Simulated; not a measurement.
# CdCuO3, HSE06: a self-consistent calculation at fixed positions

Program: an electronic-structure code (development build), plane waves with its own PAW datasets. The cell is a known structure type with other elements put in, at an estimated volume. It was generated, and needn't be a real material.

## Input

Lengths are in Å, energies in eV and positions fractional. Keys for the starting density, mixing and convergence are left out.

```yaml
crystal:
  lattice:
    - [3.71289444, 0.0, 0.0]
    - [0.0, 3.71289444, 0.0]
    - [0.0, 0.0, 3.71289444]
  atoms:
    - { symbol: Cd, position: [0.0, 0.0, 0.0], spin: 0.0 }
    - { symbol: Cu, position: [0.5, 0.5, 0.5], spin: 1.0 }
    - { symbol: O, position: [0.0, 0.0, 0.5], spin: 0.0 }
    - { symbol: O, position: [0.5, 0.0, 0.0], spin: 0.0 }
    - { symbol: O, position: [0.0, 0.5, 0.0], spin: 0.0 }
kpoints:
  mp_grid: { grid: [3, 3, 3], shift: [0, 0, 0] }
magnetization:
  spin_polarized: true
scf:
  occupations: { method: gaussian, width: 0.1486 }
hamiltonian:
  pseudopotentials: { kind: paw }
  xc: hse06
basis:
  ecutwfc: 420
```

## Result

The hybrid ran on the mesh above. Its free energy and density were then corrected to a 5×5×5 mesh, by adding the change that a PBE run showed between the two meshes.

- Free energy: -16570.6911 eV per cell, -3314.1382 eV per atom (its zero depends on the PAW datasets)
- Valence electrons: 57
- Spin: collinear
- Total spin moment of the cell: about 1.0 μB

Electrons near each atom are the smooth valence density's integral over a sphere (radii in Å: Cd 1.40, Cu 1.40, O 0.95). The spheres may overlap, only waves up to 11 Å⁻¹ are summed, and the values aren't ionic charges. The spin moments are the program's own, from other spheres that don't overlap.

| Atom | Electrons | Spin moment, μB |
|---|---|---|
| Cd 1 | 20.92 | 0.05 |
| Cu 2 | 17.73 | 0.60 |
| O 3 | 5.80 | 0.05 |
| O 4 | 5.80 | 0.05 |
| O 5 | 5.77 | 0.17 |

Long-wave Fourier components of the smooth valence density, as its integral over the cell times exp(-iG·r), in electrons:

| h k l | d, Å | Re | Im |
|---|---|---|---|
| 0 0 1 | 3.713 | 4.32 | 0.00 |
| 0 1 0 | 3.713 | 4.42 | 0.00 |
| 1 0 0 | 3.713 | 4.32 | 0.00 |
| 0 1 1 | 2.625 | 21.5 | 0.00 |
| 0 1 -1 | 2.625 | 21.5 | 0.00 |
| 1 0 1 | 2.625 | 21.4 | 0.00 |
| 1 0 -1 | 2.625 | 21.5 | 0.00 |
| 1 1 0 | 2.625 | 21.5 | 0.00 |
| 1 -1 0 | 2.625 | 21.5 | 0.00 |
| 1 1 1 | 2.144 | -11.9 | 0.00 |
| 1 1 -1 | 2.144 | -12.0 | 0.00 |
| 1 -1 1 | 2.144 | -11.9 | 0.00 |
| 1 -1 -1 | 2.144 | -12.0 | 0.00 |
| 0 0 2 | 1.856 | 27.4 | 0.00 |

This state isn't known to be the ground state.
